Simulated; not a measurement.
# BaAlGaH, r2SCAN: a self-consistent calculation at fixed positions

Program: an electronic-structure code (development build), plane waves with its own PAW datasets. The cell is a known structure type with other elements put in, at an estimated volume. It was generated, and needn't be a real material.

## Input

Lengths are in Å, energies in eV and positions fractional. Keys for the starting density, mixing and convergence are left out.

```yaml
crystal:
  lattice:
    - [2.164133, 3.748386, 0.0]
    - [-2.164133, 3.748386, 0.0]
    - [0.0, 0.0, 5.196162]
  atoms:
    - { symbol: Ba, position: [0.0, 0.0, 0.0] }
    - { symbol: Al, position: [0.66667, 0.66666, 0.5395] }
    - { symbol: Ga, position: [0.33333, 0.33334, 0.4551] }
    - { symbol: H, position: [0.66667, 0.66666, 0.8703] }
kpoints:
  mp_grid: { grid: [5, 5, 4], shift: [0.0, 0.0, 0.0] }
magnetization:
  spin_polarized: false
scf:
  occupations: { method: fermi_dirac }
  lower_state_search: "off"
hamiltonian:
  pseudopotentials: { kind: paw }
  xc: r2scan
basis:
  ecutwfc: 500
```

## Result

- Free energy: -10312.6079 eV per cell, -2578.1520 eV per atom (its zero depends on the PAW datasets)
- Energy extrapolated to zero smearing: -10312.5440 eV per cell
- Valence electrons: 27
- k-points at the start of the run: 17
- Spin: not polarised

Electrons near each atom are the smooth valence density's integral over a sphere (radii in Å: Ba 1.40, Al 1.40, Ga 1.40, H 0.66). The spheres may overlap, only waves up to 11 Å⁻¹ are summed, and the values aren't ionic charges.

| Atom | Electrons |
|---|---|
| Ba 1 | 7.40 |
| Al 2 | 2.21 |
| Ga 3 | 12.14 |
| H 4 | 0.70 |

Long-wave Fourier components of the smooth valence density, as its integral over the cell times exp(-iG·r), in electrons:

| h k l | d, Å | Re | Im |
|---|---|---|---|
| 0 0 1 | 5.196 | -5.39 | -2.09 |
| 0 1 0 | 3.748 | -1.22 | -7.22 |
| 1 0 0 | 3.748 | -1.22 | -7.22 |
| 1 1 0 | 3.748 | -1.22 | 7.22 |
| 0 1 1 | 3.040 | 5.06 | 8.59 |
| 0 1 -1 | 3.040 | 10.7 | 6.72 |
| 1 0 1 | 3.040 | 5.06 | 8.59 |
| 1 0 -1 | 3.040 | 10.7 | 6.72 |
| 1 1 1 | 3.040 | 10.7 | -6.72 |
| 1 1 -1 | 3.040 | 5.06 | -8.59 |
| 0 0 2 | 2.598 | 9.68 | 5.10 |
| 1 2 0 | 2.164 | 9.13 | 0.00 |
| 1 -1 0 | 2.164 | 9.13 | 0.00 |
| 2 1 0 | 2.164 | 9.13 | 0.00 |

This state isn't known to be the ground state.
